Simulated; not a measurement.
# ScCo3B2, HSE06: a self-consistent calculation at fixed positions

Program: an electronic-structure code (development build), plane waves with its own PAW datasets. The cell is strained, with displaced atoms. It was generated, and needn't be a real material.

## Input

Lengths are in Å, energies in eV and positions fractional. Keys for the starting density, mixing and convergence are left out.

```yaml
crystal:
  lattice:
    - [4.769765, -0.085735, 0.019309]
    - [-2.459131, 4.263453, 0.067993]
    - [0.011758, 0.054595, 2.939454]
  atoms:
    - { symbol: Sc, position: [0.009841, 0.020844, 0.997642] }
    - { symbol: Co, position: [0.507293, 0.003591, 0.509112] }
    - { symbol: Co, position: [0.516418, 0.508137, 0.533456] }
    - { symbol: Co, position: [0.022587, 0.501295, 0.487309] }
    - { symbol: B, position: [0.304251, 0.660206, 0.985203] }
    - { symbol: B, position: [0.682847, 0.350688, 0.002385] }
kpoints:
  mp_grid: { grid: [3, 3, 4], shift: [0, 0, 0] }
magnetization:
  spin_polarized: false
scf:
  occupations: { method: fermi_dirac, width: 0.022 }
hamiltonian:
  pseudopotentials: { kind: paw }
  xc: hse06
basis:
  ecutwfc: 420
```

## Result

The hybrid ran on the mesh above. Its free energy and density were then corrected to a 5×4×6 mesh, by adding the change that a PBE run showed between the two meshes.

- Free energy: -17821.4679 eV per cell, -2970.2447 eV per atom (its zero depends on the PAW datasets)
- Valence electrons: 68
- k-points at the start of the run: 19
- Spin: not polarised

Electrons near each atom are the smooth valence density's integral over a sphere (radii in Å: Sc 1.40, Co 1.39, B 1.15). The spheres may overlap, only waves up to 11 Å⁻¹ are summed, and the values aren't ionic charges.

| Atom | Electrons |
|---|---|
| Sc 1 | 9.63 |
| Co 2 | 17.57 |
| Co 3 | 17.60 |
| Co 4 | 18.03 |
| B 5 | 3.41 |
| B 6 | 3.22 |

Long-wave Fourier components of the smooth valence density, as its integral over the cell times exp(-iG·r), in electrons:

| h k l | d, Å | Re | Im |
|---|---|---|---|
| 0 1 0 | 4.216 | -8.86 | -0.44 |
| 1 -1 0 | 4.215 | -8.68 | 1.91 |
| 1 0 0 | 4.088 | -7.95 | -0.47 |
| 0 0 1 | 2.938 | -28.5 | 2.58 |
| 1 -2 0 | 2.460 | -4.48 | -0.13 |
| 0 1 1 | 2.454 | 14.8 | -1.82 |
| 1 -1 -1 | 2.422 | 15.2 | -3.52 |
| 1 0 1 | 2.415 | 15.0 | -4.22 |
| 1 -1 1 | 2.398 | 15.3 | 1.72 |
| 1 1 0 | 2.384 | -4.51 | -0.18 |
| 2 -1 0 | 2.384 | -3.92 | 4.25 |
| 0 1 -1 | 2.369 | 14.8 | -0.24 |
| 1 0 -1 | 2.357 | 15.3 | 3.37 |
| 0 2 0 | 2.108 | 33.5 | -2.72 |

This state isn't known to be the ground state.
